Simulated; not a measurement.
# ScSi, PBEsol: a self-consistent calculation at fixed positions

Program: an electronic-structure code (development build), plane waves with its own PAW datasets. The cell is a known structure type with other elements put in, then strained and with its atoms displaced. It was generated, and needn't be a real material.

## Input

Lengths are in Å, energies in eV and positions fractional. Keys for the starting density, mixing and convergence are left out.

```yaml
crystal:
  lattice:
    - [-0.129036, 2.795327, 2.787407]
    - [2.633075, -0.069783, 2.728154]
    - [2.658386, 2.761386, -0.095095]
  atoms:
    - { symbol: Sc, position: [0.504142, 0.504208, 0.497014] }
    - { symbol: Si, position: [0.007965, 0.987326, 0.002368] }
kpoints:
  mp_grid: { grid: [6, 6, 6], shift: [0.0, 0.0, 0.5] }
magnetization:
  spin_polarized: false
scf:
  occupations: { method: fermi_dirac, width: 0.113 }
  lower_state_search: "off"
hamiltonian:
  pseudopotentials: { kind: paw }
  xc: pbesol
basis:
  ecutwfc: 420
```

## Result

- Free energy: -2733.6549 eV per cell, -1366.8275 eV per atom (its zero depends on the PAW datasets)
- Energy extrapolated to zero smearing: -2733.6147 eV per cell
- Valence electrons: 15
- k-points at the start of the run: 108
- Spin: not polarised

Electrons near each atom are the smooth valence density's integral over a sphere (radii in Å: Sc 1.40, Si 1.40). The spheres may overlap, only waves up to 11 Å⁻¹ are summed, and the values aren't ionic charges.

| Atom | Electrons |
|---|---|
| Sc 1 | 9.54 |
| Si 2 | 3.23 |

Long-wave Fourier components of the smooth valence density, as its integral over the cell times exp(-iG·r), in electrons:

| h k l | d, Å | Re | Im |
|---|---|---|---|
| 1 0 0 | 3.291 | -5.41 | 0.10 |
| 0 0 1 | 3.236 | -5.37 | -0.15 |
| 0 1 0 | 3.196 | -5.35 | 0.29 |
| 1 1 1 | 3.090 | -5.26 | 0.24 |
| 1 0 1 | 2.812 | 6.77 | -0.10 |
| 1 1 0 | 2.802 | 6.73 | -0.28 |
| 0 1 1 | 2.706 | 6.39 | 0.01 |
| 1 0 -1 | 2.003 | 4.07 | -0.18 |
| 0 1 -1 | 1.999 | 4.11 | -0.18 |
| 1 -1 0 | 1.988 | 4.04 | 0.00 |
| 2 1 1 | 1.970 | 4.03 | -0.24 |
| 1 1 2 | 1.913 | 3.82 | -0.06 |
| 1 2 1 | 1.894 | 3.75 | -0.23 |
| 1 1 -1 | 1.712 | -3.38 | 0.22 |

This state isn't known to be the ground state.
